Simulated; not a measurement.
# Pb2W2O8, a composed functional: a self-consistent calculation at fixed positions

Program: an electronic-structure code (development build), plane waves with its own PAW datasets. The cell matches entry 9009813 of the Crystallography Open Database, at 1.050 times its volume per atom.

## Input

Lengths are in Å, energies in eV and positions fractional. Keys for the starting density, mixing and convergence are left out.

```yaml
crystal:
  lattice:
    - [-2.76067835, 2.76067835, 6.12272559]
    - [2.76067835, -2.76067835, 6.12272559]
    - [2.76067835, 2.76067835, -6.12272559]
  atoms:
    - { symbol: Pb, position: [0.875, 0.625, 0.25] }
    - { symbol: Pb, position: [0.125, 0.375, 0.75] }
    - { symbol: W, position: [0.375, 0.125, 0.25] }
    - { symbol: W, position: [0.625, 0.875, 0.75] }
    - { symbol: O, position: [0.14927, 0.27499, 0.3426] }
    - { symbol: O, position: [0.77499, 0.93239, 0.12572] }
    - { symbol: O, position: [0.43239, 0.80667, 0.1574] }
    - { symbol: O, position: [0.30667, 0.64927, 0.37428] }
    - { symbol: O, position: [0.85073, 0.72501, 0.6574] }
    - { symbol: O, position: [0.22501, 0.06761, 0.87428] }
    - { symbol: O, position: [0.56761, 0.19333, 0.8426] }
    - { symbol: O, position: [0.69333, 0.35073, 0.62572] }
kpoints:
  mp_grid: { grid: [4, 4, 5], shift: [0.0, 0.0, 0.0] }
magnetization:
  spin_polarized: false
scf:
  occupations: { method: gaussian, width: 0.0331 }
  lower_state_search: "off"
hamiltonian:
  pseudopotentials: { kind: paw }
  xc: { exchange: { rpw86: 0.84, pbe: 0.16 }, correlation: lyp }
basis:
  ecutwfc: 420
```

## Result

- Free energy: -49380.6575 eV per cell, -4115.0548 eV per atom (its zero depends on the PAW datasets)
- Energy extrapolated to zero smearing: -49380.6575 eV per cell
- Valence electrons: 104
- k-points at the start of the run: 42
- Spin: not polarised

Electrons near each atom are the smooth valence density's integral over a sphere (radii in Å: Pb 1.40, W 1.40, O 0.95). The spheres may overlap, only waves up to 11 Å⁻¹ are summed, and the values aren't ionic charges.

| Atom | Electrons |
|---|---|
| Pb 1 | 11.73 |
| Pb 2 | 11.73 |
| W 3 | 13.49 |
| W 4 | 13.49 |
| O 5 | 5.72 |
| O 6 | 5.72 |
| O 7 | 5.72 |
| O 8 | 5.72 |
| O 9 | 5.72 |
| O 10 | 5.72 |
| O 11 | 5.72 |
| O 12 | 5.72 |

Long-wave Fourier components of the smooth valence density, as its integral over the cell times exp(-iG·r), in electrons:

| h k l | d, Å | Re | Im |
|---|---|---|---|
| 0 1 0 | 5.033 | 5.37 | 0.00 |
| 0 1 -1 | 5.033 | 5.37 | 0.00 |
| 1 0 0 | 5.033 | -5.37 | 0.00 |
| 1 0 -1 | 5.033 | 5.37 | 0.00 |
| 0 2 -1 | 3.292 | 32.9 | 0.00 |
| 1 1 0 | 3.292 | -32.9 | 0.00 |
| 1 1 -2 | 3.292 | 32.9 | 0.00 |
| 2 0 -1 | 3.292 | -32.9 | 0.00 |
| 2 1 -2 | 3.282 | -6.54 | 0.00 |
| 1 2 -2 | 3.282 | 6.54 | 0.00 |
| 1 2 -1 | 3.282 | -6.54 | 0.00 |
| 2 1 -1 | 3.282 | -6.54 | 0.00 |
| 2 2 -2 | 3.061 | -10.8 | 0.00 |
| 1 -1 1 | 2.761 | -6.49 | 0.00 |

This state isn't known to be the ground state.
